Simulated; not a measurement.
# Ni2Ta, PBE: a self-consistent calculation at fixed positions

Program: an electronic-structure code (development build), plane waves with its own PAW datasets. The cell matches entry 1523688 of the Crystallography Open Database, at 0.970 times its volume per atom.

## Input

Lengths are in Å, energies in eV and positions fractional. Keys for the starting density, mixing and convergence are left out.

```yaml
crystal:
  lattice:
    - [0.0, 3.122538, 0.0]
    - [3.122538, 0.0, 0.0]
    - [1.561269, 1.561269, -3.913073]
  atoms:
    - { symbol: Ni, position: [0.333, 0.333, 0.334] }
    - { symbol: Ni, position: [0.667, 0.667, 0.666] }
    - { symbol: Ta, position: [0.0, 0.0, 0.0] }
kpoints:
  mp_grid: { grid: [6, 6, 5], shift: [0.5, 0.5, 0.5] }
magnetization:
  spin_polarized: false
scf:
  occupations: { method: gaussian, width: 0.0285 }
  lower_state_search: "off"
hamiltonian:
  pseudopotentials: { kind: paw }
  xc: pbe
basis:
  ecutwfc: 420
```

## Result

- Free energy: -21612.6715 eV per cell, -7204.2238 eV per atom (its zero depends on the PAW datasets)
- Energy extrapolated to zero smearing: -21612.6709 eV per cell
- Valence electrons: 49
- k-points at the start of the run: 54
- Spin: not polarised

Electrons near each atom are the smooth valence density's integral over a sphere (radii in Å: Ni 1.38, Ta 1.40). The spheres may overlap, only waves up to 11 Å⁻¹ are summed, and the values aren't ionic charges.

| Atom | Electrons |
|---|---|
| Ni 1 | 18.06 |
| Ni 2 | 18.06 |
| Ta 3 | 11.37 |

Long-wave Fourier components of the smooth valence density, as its integral over the cell times exp(-iG·r), in electrons:

| h k l | d, Å | Re | Im |
|---|---|---|---|
| 0 0 1 | 3.913 | -6.75 | 0.00 |
| 0 1 0 | 2.900 | -7.10 | 0.00 |
| 0 1 1 | 2.900 | -7.10 | 0.00 |
| 1 0 0 | 2.900 | -7.10 | 0.00 |
| 1 0 1 | 2.900 | -7.10 | 0.00 |
| 1 1 1 | 2.208 | 26.7 | 0.00 |
| 1 -1 0 | 2.208 | 26.7 | 0.00 |
| 0 1 2 | 2.002 | 24.3 | 0.00 |
| 0 1 -1 | 2.002 | 24.3 | 0.00 |
| 1 0 2 | 2.002 | 24.3 | 0.00 |
| 1 0 -1 | 2.002 | 24.3 | 0.00 |
| 0 0 2 | 1.956 | -6.92 | 0.00 |
| 1 1 0 | 1.923 | -6.96 | 0.00 |
| 1 1 2 | 1.923 | -6.96 | 0.00 |

This state isn't known to be the ground state.
